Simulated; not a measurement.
# NaCd4P3Zn, r2SCANh: a self-consistent calculation at fixed positions

Program: an electronic-structure code (development build), plane waves with its own PAW datasets. The cell is a crystal's, with a point defect. It was generated, and needn't be a real material.

## Input

Lengths are in Å, energies in eV and positions fractional. Keys for the starting density, mixing and convergence are left out.

```yaml
crystal:
  lattice:
    - [2.230146, 3.873069, 0.001574]
    - [-2.330905, 3.931243, 0.035084]
    - [-0.050868, -2.548096, 11.216113]
  atoms:
    - { symbol: Na, position: [0.500532, 0.496116, 0.497963] }
    - { symbol: Cd, position: [0.127017, 0.075426, 0.294683] }
    - { symbol: Cd, position: [0.871846, 0.918087, 0.708697] }
    - { symbol: Cd, position: [0.316452, 0.28278, 0.899856] }
    - { symbol: Cd, position: [0.668528, 0.713806, 0.10631] }
    - { symbol: P, position: [0.241121, 0.225018, 0.673954] }
    - { symbol: P, position: [0.749293, 0.77036, 0.337487] }
    - { symbol: P, position: [0.98681, 0.991898, 0.996463] }
    - { symbol: Zn, position: [0.655762, 0.622605, 0.772993] }
kpoints:
  mp_grid: { grid: [3, 3, 1], shift: [0, 0, 0] }
magnetization:
  spin_polarized: false
scf:
  occupations: { method: fermi_dirac }
hamiltonian:
  pseudopotentials: { kind: paw }
  xc: r2scanh
basis:
  ecutwfc: 500
```

## Result

The hybrid ran on the mesh above. Its free energy and density were then corrected to a 5×5×2 mesh, by adding the change that an r2SCAN run showed between the two meshes.

- Free energy: -40162.1196 eV per cell, -4462.4577 eV per atom (its zero depends on the PAW datasets)
- Valence electrons: 116
- k-points at the start of the run: 5
- Spin: not polarised

Electrons near each atom are the smooth valence density's integral over a sphere (radii in Å: Na 1.40, Cd 1.40, P 1.39, Zn 1.40). The spheres may overlap, only waves up to 11 Å⁻¹ are summed, and the values aren't ionic charges.

| Atom | Electrons |
|---|---|
| Na 1 | 8.20 |
| Cd 2 | 18.71 |
| Cd 3 | 18.95 |
| Cd 4 | 18.73 |
| Cd 5 | 18.64 |
| P 6 | 4.54 |
| P 7 | 4.46 |
| P 8 | 4.31 |
| Zn 9 | 11.40 |

Long-wave Fourier components of the smooth valence density, as its integral over the cell times exp(-iG·r), in electrons:

| h k l | d, Å | Re | Im |
|---|---|---|---|
| 0 0 1 | 11.227 | 13.5 | 11.2 |
| 0 0 2 | 5.614 | -23.0 | 4.00 |
| 0 1 0 | 3.962 | 10.3 | 7.24 |
| 1 1 -1 | 3.871 | 6.97 | 1.06 |
| 1 0 0 | 3.864 | -1.99 | 7.66 |
| 0 1 -1 | 3.859 | -6.26 | 7.10 |
| 1 1 0 | 3.808 | -12.7 | -10.2 |
| 1 0 -1 | 3.800 | 0.21 | 4.43 |
| 0 0 3 | 3.742 | 7.74 | -9.25 |
| 0 1 1 | 3.624 | -1.91 | -5.65 |
| 1 1 -2 | 3.527 | 1.79 | 9.82 |
| 1 0 1 | 3.523 | -15.2 | -3.35 |
| 0 1 -2 | 3.401 | -51.0 | -6.48 |
| 1 1 1 | 3.389 | -51.2 | -4.24 |

This state isn't known to be the ground state.
